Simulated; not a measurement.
# VRbO3, a composed functional: a self-consistent calculation at fixed positions

Program: an electronic-structure code (development build), plane waves with its own PAW datasets. The cell is a known structure type with other elements put in, at an estimated volume. It was generated, and needn't be a real material.

## Input

Lengths are in Å, energies in eV and positions fractional. Keys for the starting density, mixing and convergence are left out.

```yaml
crystal:
  lattice:
    - [3.972804, 0.0, 0.0]
    - [0.0, 3.972804, 0.0]
    - [0.0, 0.0, 4.882616]
  atoms:
    - { symbol: V, position: [0.0, 0.0, 0.0] }
    - { symbol: Rb, position: [0.5, 0.5, 0.5708] }
    - { symbol: O, position: [0.5, 0.0, 0.8806] }
    - { symbol: O, position: [0.0, 0.5, 0.8806] }
    - { symbol: O, position: [0.0, 0.0, 0.358] }
kpoints:
  mp_grid: { grid: [5, 5, 4], shift: [0.5, 0.5, 0.0] }
magnetization:
  spin_polarized: false
scf:
  occupations: { method: methfessel_paxton, width: 0.1779 }
  lower_state_search: "off"
hamiltonian:
  pseudopotentials: { kind: paw }
  xc: { exchange: rpw86, correlation: none }
basis:
  ecutwfc: 420
```

## Result

- Free energy: -7860.8899 eV per cell, -1572.1780 eV per atom (its zero depends on the PAW datasets)
- Energy extrapolated to zero smearing: -7860.8903 eV per cell
- Valence electrons: 40
- k-points at the start of the run: 18
- Spin: not polarised

Electrons near each atom are the smooth valence density's integral over a sphere (radii in Å: V 1.40, Rb 1.40, O 0.95). The spheres may overlap, only waves up to 11 Å⁻¹ are summed, and the values aren't ionic charges.

| Atom | Electrons |
|---|---|
| V 1 | 12.61 |
| Rb 2 | 7.60 |
| O 3 | 5.59 |
| O 4 | 5.59 |
| O 5 | 5.56 |

Long-wave Fourier components of the smooth valence density, as the integral over the cell of the density times exp(-iG·r), in electrons:

| h k l | d, Å | Re | Im |
|---|---|---|---|
| 0 0 1 | 4.883 | 9.16 | 5.95 |
| 0 1 0 | 3.973 | 8.96 | 0.00 |
| 1 0 0 | 3.973 | 8.96 | 0.00 |
| 0 1 1 | 3.082 | 9.34 | -5.44 |
| 0 1 -1 | 3.082 | 9.34 | 5.44 |
| 1 0 1 | 3.082 | 9.34 | -5.44 |
| 1 0 -1 | 3.082 | 9.34 | 5.44 |
| 1 1 0 | 2.809 | 7.16 | 0.00 |
| 1 -1 0 | 2.809 | 7.16 | 0.00 |
| 0 0 2 | 2.441 | 8.57 | 8.93 |
| 1 1 1 | 2.435 | -3.70 | -6.89 |
| 1 1 -1 | 2.435 | -3.70 | 6.89 |
| 1 -1 1 | 2.435 | -3.70 | -6.89 |
| 1 -1 -1 | 2.435 | -3.70 | 6.89 |

This state isn't known to be the ground state.
